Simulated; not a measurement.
# Si2GeLi2, r2SCAN: a self-consistent calculation at fixed positions

Program: an electronic-structure code (development build), plane waves with its own PAW datasets. The cell is a crystal's, with a point defect. It was generated, and needn't be a real material.

## Input

Lengths are in Å, energies in eV and positions fractional. Keys for the starting density, mixing and convergence are left out.

```yaml
crystal:
  lattice:
    - [4.24777, -0.054335, 0.023155]
    - [-2.170941, 3.667054, 0.030676]
    - [0.03762, 0.079269, 6.893429]
  atoms:
    - { symbol: Si, position: [0.374612, 0.602346, 0.071945] }
    - { symbol: Si, position: [0.70334, 0.398324, 0.578144] }
    - { symbol: Ge, position: [0.37584, 0.697557, 0.459338] }
    - { symbol: Li, position: [0.943558, 0.991019, 0.231595] }
    - { symbol: Li, position: [0.04151, 0.077471, 0.747118] }
kpoints:
  mp_grid: { grid: [5, 5, 3], shift: [0.5, 0.0, 0.5] }
magnetization:
  spin_polarized: false
scf:
  occupations: { method: methfessel_paxton, width: 0.2437 }
  lower_state_search: "off"
hamiltonian:
  pseudopotentials: { kind: paw }
  xc: r2scan
basis:
  ecutwfc: 500
```

## Result

- Free energy: -5989.2195 eV per cell, -1197.8439 eV per atom (its zero depends on the PAW datasets)
- Energy extrapolated to zero smearing: -5989.2198 eV per cell
- Valence electrons: 28
- k-points at the start of the run: 38
- Spin: not polarised

Electrons near each atom are the smooth valence density's integral over a sphere (radii in Å: Si 1.40, Ge 1.40, Li 1.40). The spheres may overlap, only waves up to 11 Å⁻¹ are summed, and the values aren't ionic charges.

| Atom | Electrons |
|---|---|
| Si 1 | 2.86 |
| Si 2 | 3.15 |
| Ge 3 | 12.95 |
| Li 4 | 2.82 |
| Li 5 | 2.53 |

Long-wave Fourier components of the smooth valence density, as its integral over the cell times exp(-iG·r), in electrons:

| h k l | d, Å | Re | Im |
|---|---|---|---|
| 0 0 1 | 6.892 | -12.0 | -3.14 |
| 1 -1 0 | 3.710 | -1.14 | 10.8 |
| 0 1 0 | 3.638 | -2.25 | 9.17 |
| 1 0 0 | 3.627 | -5.42 | -6.77 |
| 0 0 2 | 3.446 | 6.86 | 2.18 |
| 1 -1 -1 | 3.269 | 1.34 | -7.37 |
| 1 -1 1 | 3.264 | 8.67 | -5.75 |
| 0 1 1 | 3.249 | 7.50 | -7.40 |
| 1 0 1 | 3.238 | 5.08 | 7.20 |
| 0 1 -1 | 3.187 | -0.70 | -8.40 |
| 1 0 -1 | 3.182 | 8.25 | 3.12 |
| 0 1 2 | 2.531 | -10.0 | 6.65 |
| 1 -1 -2 | 2.527 | -2.76 | 8.23 |
| 1 0 2 | 2.525 | -5.45 | -8.47 |

This state isn't known to be the ground state.
